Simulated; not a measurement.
# Ge4Li2Fe4, r2SCAN0: a self-consistent calculation at fixed positions

Program: an electronic-structure code (development build), plane waves with its own PAW datasets. The cell is a known structure type with other elements put in, at an estimated volume. It was generated, and needn't be a real material.

## Input

Lengths are in Å, energies in eV and positions fractional. Keys for the starting density, mixing and convergence are left out.

```yaml
crystal:
  lattice:
    - [4.928834, 0.0, 0.0]
    - [0.0, 3.93079, 0.0]
    - [0.0, 0.0, 6.710066]
  atoms:
    - { symbol: Ge, position: [0.25, 0.5, 0.803] }
    - { symbol: Ge, position: [0.75, 0.5, 0.197] }
    - { symbol: Li, position: [0.0, 0.0, 0.0] }
    - { symbol: Li, position: [0.5, 0.0, 0.0] }
    - { symbol: Fe, position: [0.25, 0.5, 0.154] }
    - { symbol: Fe, position: [0.75, 0.5, 0.846] }
    - { symbol: Fe, position: [0.0, 0.5, 0.5] }
    - { symbol: Fe, position: [0.5, 0.5, 0.5] }
    - { symbol: Ge, position: [0.25, 0.0, 0.374] }
    - { symbol: Ge, position: [0.75, 0.0, 0.626] }
kpoints:
  mp_grid: { grid: [3, 3, 2], shift: [0, 0, 0] }
magnetization:
  spin_polarized: false
scf:
  occupations: { method: fermi_dirac, width: 0.039 }
hamiltonian:
  pseudopotentials: { kind: paw }
  xc: r2scan0
basis:
  ecutwfc: 500
```

## Result

The hybrid ran on the mesh above. Its free energy and density were then corrected to a 4×5×3 mesh, by adding the change that an r2SCAN run showed between the two meshes.

- Free energy: -35545.6014 eV per cell, -3554.5601 eV per atom (its zero depends on the PAW datasets)
- Valence electrons: 126
- k-points at the start of the run: 8
- Spin: not polarised

Electrons near each atom are the smooth valence density's integral over a sphere (radii in Å: Ge 1.40, Li 1.40, Fe 1.40). The spheres may overlap, only waves up to 11 Å⁻¹ are summed, and the values aren't ionic charges.

| Atom | Electrons |
|---|---|
| Ge 1 | 13.23 |
| Ge 2 | 13.23 |
| Li 3 | 3.29 |
| Li 4 | 3.29 |
| Fe 5 | 16.07 |
| Fe 6 | 16.07 |
| Fe 7 | 16.28 |
| Fe 8 | 16.28 |
| Ge 9 | 13.18 |
| Ge 10 | 13.18 |

Long-wave Fourier components of the smooth valence density, as its integral over the cell times exp(-iG·r), in electrons:

| h k l | d, Å | Re | Im |
|---|---|---|---|
| 0 0 1 | 6.710 | -17.2 | 0.00 |
| 1 0 1 | 3.972 | -16.6 | 0.00 |
| 1 0 -1 | 3.972 | 16.6 | 0.00 |
| 0 1 0 | 3.931 | -48.1 | 0.00 |
| 0 1 1 | 3.392 | -6.54 | 0.00 |
| 0 1 -1 | 3.392 | -6.54 | 0.00 |
| 0 0 2 | 3.355 | 3.58 | 0.00 |
| 1 1 1 | 2.794 | -12.7 | 0.00 |
| 1 1 -1 | 2.794 | 12.7 | 0.00 |
| 1 -1 1 | 2.794 | -12.7 | 0.00 |
| 1 -1 -1 | 2.794 | 12.7 | 0.00 |
| 1 0 2 | 2.773 | 9.10 | 0.00 |
| 1 0 -2 | 2.773 | -9.10 | 0.00 |
| 0 1 2 | 2.552 | 3.74 | 0.00 |

This state isn't known to be the ground state.
